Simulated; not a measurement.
# Ag5Ba2LaS6, r2SCAN: a self-consistent calculation at fixed positions

Program: an electronic-structure code (development build), plane waves with its own PAW datasets. The cell is a known structure type with other elements put in, at an estimated volume, with no exact symmetry. It was generated, and needn't be a real material.

## Input

Lengths are in Å, energies in eV and positions fractional. Keys for the starting density, mixing and convergence are left out.

```yaml
crystal:
  lattice:
    - [0.03172077, 4.15100933, -0.08877385]
    - [6.84138009, -2.02334152, -0.15322169]
    - [1.24457038, 0.24160316, -10.76542279]
  atoms:
    - { symbol: Ag, position: [0.071329, 0.050619, 0.737004] }
    - { symbol: Ag, position: [0.005975, 0.97497, 0.238838] }
    - { symbol: Ag, position: [0.059593, 0.0247, 0.000785] }
    - { symbol: Ba, position: [0.221746, 0.497025, 0.305759] }
    - { symbol: Ba, position: [0.729523, 0.516027, 0.707085] }
    - { symbol: La, position: [0.530877, 0.005995, 0.502884] }
    - { symbol: S, position: [0.134279, 0.280178, 0.901874] }
    - { symbol: S, position: [0.866974, 0.682953, 0.092789] }
    - { symbol: S, position: [0.13597, 0.253193, 0.555793] }
    - { symbol: S, position: [0.848556, 0.766602, 0.446769] }
    - { symbol: Ag, position: [0.429503, 0.703859, 0.955001] }
    - { symbol: Ag, position: [0.702207, 0.341316, 0.035293] }
    - { symbol: S, position: [0.410304, 0.853459, 0.741083] }
    - { symbol: S, position: [0.595813, 0.163065, 0.248542] }
kpoints:
  mp_grid: { grid: [5, 3, 2], shift: [0.0, 0.5, 0.5] }
magnetization:
  spin_polarized: false
scf:
  occupations: { method: gaussian, width: 0.0103 }
  lower_state_search: "off"
hamiltonian:
  pseudopotentials: { kind: paw }
  xc: r2scan
basis:
  ecutwfc: 500
```

## Result

- Free energy: -61661.9680 eV per cell, -4404.4263 eV per atom (its zero depends on the PAW datasets)
- Energy extrapolated to zero smearing: -61661.9680 eV per cell
- Valence electrons: 162
- k-points at the start of the run: 15
- Spin: not polarised

Electrons near each atom are the smooth valence density's integral over a sphere (radii in Å: Ag 1.40, Ba 1.40, La 1.40, S 1.32). The spheres may overlap, only waves up to 11 Å⁻¹ are summed, and the values aren't ionic charges.

| Atom | Electrons |
|---|---|
| Ag 1 | 18.46 |
| Ag 2 | 18.26 |
| Ag 3 | 18.72 |
| Ba 4 | 7.37 |
| Ba 5 | 7.37 |
| La 6 | 8.38 |
| S 7 | 6.07 |
| S 8 | 5.50 |
| S 9 | 5.62 |
| S 10 | 5.54 |
| Ag 11 | 18.12 |
| Ag 12 | 18.18 |
| S 13 | 5.64 |
| S 14 | 5.53 |

Long-wave Fourier components of the smooth valence density, as the integral over the cell of the density times exp(-iG·r), in electrons:

| h k l | d, Å | Re | Im |
|---|---|---|---|
| 0 0 1 | 10.718 | 36.5 | 1.60 |
| 0 1 0 | 6.789 | 32.8 | -3.75 |
| 0 1 1 | 6.146 | -4.03 | 0.10 |
| 0 1 -1 | 5.397 | -3.43 | -1.27 |
| 0 0 2 | 5.359 | 10.8 | -3.39 |
| 0 1 2 | 4.533 | -26.5 | -3.11 |
| 1 0 0 | 3.978 | 22.1 | -3.03 |
| 1 -1 0 | 3.956 | 29.5 | -3.70 |
| 0 1 -2 | 3.941 | -4.54 | 4.03 |
| 1 0 1 | 3.834 | 12.4 | -3.75 |
| 1 -1 -1 | 3.713 | 11.8 | -6.00 |
| 1 -1 1 | 3.710 | -0.47 | 0.80 |
| 1 0 -1 | 3.632 | -8.66 | 7.42 |
| 0 0 3 | 3.573 | 32.2 | 1.36 |

This state isn't known to be the ground state.
